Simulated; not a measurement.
# Ni5Te, r2SCAN: a self-consistent calculation at fixed positions

Program: an electronic-structure code (development build), plane waves with its own PAW datasets. The cell is a known structure type with other elements put in, at an estimated volume. It was generated, and needn't be a real material.

## Input

Lengths are in Å, energies in eV and positions fractional. Keys for the starting density, mixing and convergence are left out.

```yaml
crystal:
  lattice:
    - [2.43743305, 4.2217526, 0.0]
    - [-2.43743305, 4.2217526, 0.0]
    - [0.0, 0.0, 3.89493862]
  atoms:
    - { symbol: Ni, position: [0.3333, 0.3334, 0.0] }
    - { symbol: Ni, position: [0.6666, 0.6667, 0.0] }
    - { symbol: Te, position: [0.0, 0.0, 0.0] }
    - { symbol: Ni, position: [0.5, 0.5, 0.5] }
    - { symbol: Ni, position: [0.5, 0.0, 0.5] }
    - { symbol: Ni, position: [0.0, 0.5, 0.5] }
kpoints:
  mp_grid: { grid: [4, 4, 5], shift: [0.0, 0.0, 0.0] }
magnetization:
  spin_polarized: false
scf:
  occupations: { method: fermi_dirac }
  lower_state_search: "off"
hamiltonian:
  pseudopotentials: { kind: paw }
  xc: r2scan
basis:
  ecutwfc: 500
```

## Result

- Free energy: -36219.2610 eV per cell, -6036.5435 eV per atom (its zero depends on the PAW datasets)
- Energy extrapolated to zero smearing: -36219.1209 eV per cell
- Valence electrons: 106
- k-points at the start of the run: 21
- Spin: not polarised

Electrons near each atom are the smooth valence density's integral over a sphere (radii in Å: Ni 1.38, Te 1.40). The spheres may overlap, only waves up to 11 Å⁻¹ are summed, and the values aren't ionic charges.

| Atom | Electrons |
|---|---|
| Ni 1 | 17.90 |
| Ni 2 | 17.90 |
| Te 3 | 13.94 |
| Ni 4 | 17.89 |
| Ni 5 | 17.89 |
| Ni 6 | 17.89 |

Long-wave Fourier components of the smooth valence density, as its integral over the cell times exp(-iG·r), in electrons:

| h k l | d, Å | Re | Im |
|---|---|---|---|
| 0 1 0 | 4.222 | -19.2 | 0.00 |
| 1 0 0 | 4.222 | -19.2 | 0.00 |
| 1 1 0 | 4.222 | -19.2 | 0.00 |
| 0 0 1 | 3.895 | -3.88 | 0.00 |
| 0 1 1 | 2.863 | 8.92 | 0.00 |
| 0 1 -1 | 2.863 | 8.92 | 0.00 |
| 1 0 1 | 2.863 | 8.92 | 0.00 |
| 1 0 -1 | 2.863 | 8.92 | 0.00 |
| 1 1 1 | 2.863 | 8.93 | 0.00 |
| 1 1 -1 | 2.863 | 8.93 | 0.00 |
| 1 -1 0 | 2.437 | 19.7 | 0.02 |
| 1 2 0 | 2.437 | 19.7 | -0.01 |
| 2 1 0 | 2.437 | 19.7 | 0.01 |
| 0 2 0 | 2.111 | 28.3 | 0.01 |

This state isn't known to be the ground state.
